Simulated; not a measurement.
# Ga2AgPd2, PBE: a self-consistent calculation at fixed positions

Program: an electronic-structure code (development build), plane waves with its own PAW datasets. The cell is a crystal's, with a point defect. It was generated, and needn't be a real material.

## Input

Lengths are in Å, energies in eV and positions fractional. Keys for the starting density, mixing and convergence are left out.

```yaml
crystal:
  lattice:
    - [5.205182, 0.034732, -0.053444]
    - [-2.572512, 4.330235, 0.059605]
    - [-0.041977, 0.029823, 4.063916]
  atoms:
    - { symbol: Ga, position: [0.474901, 0.996571, 0.497894] }
    - { symbol: Ga, position: [0.021895, 0.523798, 0.506513] }
    - { symbol: Ag, position: [0.990316, 0.996766, 0.99426] }
    - { symbol: Pd, position: [0.31923, 0.655214, 0.014327] }
    - { symbol: Pd, position: [0.651488, 0.323048, 0.004161] }
kpoints:
  mp_grid: { grid: [4, 4, 5], shift: [0.5, 0.5, 0.5] }
magnetization:
  spin_polarized: false
scf:
  occupations: { method: fermi_dirac }
  lower_state_search: "off"
hamiltonian:
  pseudopotentials: { kind: paw }
  xc: pbe
basis:
  ecutwfc: 420
```

## Result

- Free energy: -29103.2474 eV per cell, -5820.6495 eV per atom (its zero depends on the PAW datasets)
- Energy extrapolated to zero smearing: -29103.2170 eV per cell
- Valence electrons: 81
- k-points at the start of the run: 40
- Spin: not polarised

Electrons near each atom are the smooth valence density's integral over a sphere (radii in Å: Ga 1.40, Ag 1.40, Pd 1.40). The spheres may overlap, only waves up to 11 Å⁻¹ are summed, and the values aren't ionic charges.

| Atom | Electrons |
|---|---|
| Ga 1 | 12.29 |
| Ga 2 | 12.26 |
| Ag 3 | 17.97 |
| Pd 4 | 17.43 |
| Pd 5 | 17.36 |

Long-wave Fourier components of the smooth valence density, as its integral over the cell times exp(-iG·r), in electrons:

| h k l | d, Å | Re | Im |
|---|---|---|---|
| 1 0 0 | 4.493 | 0.89 | -3.58 |
| 1 -1 0 | 4.438 | -20.2 | -1.30 |
| 0 1 0 | 4.347 | 0.97 | 1.13 |
| 0 0 1 | 4.063 | 22.3 | -0.81 |
| 1 -1 -1 | 3.035 | 18.6 | 0.64 |
| 1 0 -1 | 3.029 | 1.73 | 0.84 |
| 1 0 1 | 2.998 | 0.34 | 3.96 |
| 0 1 1 | 2.991 | 1.48 | -1.44 |
| 1 -1 1 | 2.960 | 19.5 | 2.41 |
| 0 1 -1 | 2.946 | 0.44 | -2.79 |
| 2 -1 0 | 2.602 | 31.2 | 7.01 |
| 1 1 0 | 2.547 | 14.9 | 4.98 |
| 1 -2 0 | 2.517 | 30.6 | -0.26 |
| 2 0 0 | 2.246 | 15.5 | -0.13 |

This state isn't known to be the ground state.
